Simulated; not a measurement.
# Am2O4, PBE +U: a self-consistent calculation at fixed positions

Program: an electronic-structure code (development build), plane waves with its own PAW datasets. The cell is a known structure type with other elements put in, at an estimated volume. It was generated, and needn't be a real material.

## Input

Lengths are in Å, energies in eV and positions fractional. Keys for the starting density, mixing and convergence are left out.

```yaml
crystal:
  lattice:
    - [2.71171508, 2.71171508, 0.0]
    - [-2.71171508, 2.71171508, 0.0]
    - [0.0, 0.0, 5.42343016]
  atoms:
    - { symbol: Am, position: [0.0, 0.0, 0.0], spin: 5.0 }
    - { symbol: Am, position: [0.5, 0.5, 0.5], spin: 5.0 }
    - { symbol: O, position: [0.5, 0.0, 0.25] }
    - { symbol: O, position: [0.0, 0.5, 0.75] }
    - { symbol: O, position: [0.5, 0.0, 0.75] }
    - { symbol: O, position: [0.0, 0.5, 0.25] }
kpoints:
  mp_grid: { grid: [5, 5, 4], shift: [0.5, 0.5, 0.5] }
magnetization:
  spin_polarized: true
scf:
  occupations: { method: gaussian, width: 0.0892 }
hamiltonian:
  pseudopotentials: { kind: paw }
  xc: pbe
  hubbard:
    projectors: all-electron-ortho-atomic
    sites: [{ species: Am, l: f, u_eff: 2.76 }]
basis:
  ecutwfc: 420
```

## Result

- Free energy: -33504.4972 eV per cell, -5584.0829 eV per atom (its zero depends on the PAW datasets)
- Energy extrapolated to zero smearing: -33504.4942 eV per cell
- Valence electrons: 58
- k-points at the start of the run: 12
- Spin: collinear
- Total spin moment of the cell: about 10.0 μB

Electrons near each atom are the smooth valence density's integral over a sphere (radii in Å: Am 1.40, O 0.95). The spheres may overlap, only waves up to 11 Å⁻¹ are summed, and the values aren't ionic charges. The spin moments are the program's own, from other spheres that don't overlap.

| Atom | Electrons | Spin moment, μB |
|---|---|---|
| Am 1 | 14.40 | 5.04 |
| Am 2 | 14.40 | 5.04 |
| O 3 | 5.67 | -0.29 |
| O 4 | 5.67 | -0.29 |
| O 5 | 5.67 | -0.29 |
| O 6 | 5.67 | -0.29 |

Long-wave Fourier components of the smooth valence density, as the integral over the cell of the density times exp(-iG·r), in electrons:

| h k l | d, Å | Re | Im |
|---|---|---|---|
| 0 1 1 | 3.131 | 18.0 | 0.00 |
| 0 1 -1 | 3.131 | 18.0 | 0.00 |
| 1 0 1 | 3.131 | 18.0 | 0.00 |
| 1 0 -1 | 3.131 | 18.0 | 0.00 |
| 0 0 2 | 2.712 | -1.67 | 0.00 |
| 1 1 0 | 2.712 | -1.67 | 0.00 |
| 1 -1 0 | 2.712 | -1.67 | 0.00 |
| 0 2 0 | 1.917 | 19.7 | 0.00 |
| 1 1 2 | 1.917 | 19.7 | 0.00 |
| 1 1 -2 | 1.917 | 19.7 | 0.00 |
| 1 -1 2 | 1.917 | 19.7 | 0.00 |
| 1 -1 -2 | 1.917 | 19.7 | 0.00 |
| 2 0 0 | 1.917 | 19.7 | 0.00 |
| 0 1 3 | 1.635 | 5.48 | 0.00 |

This state isn't known to be the ground state. An open f shell has many self-consistent states, and a run often ends in a higher one.
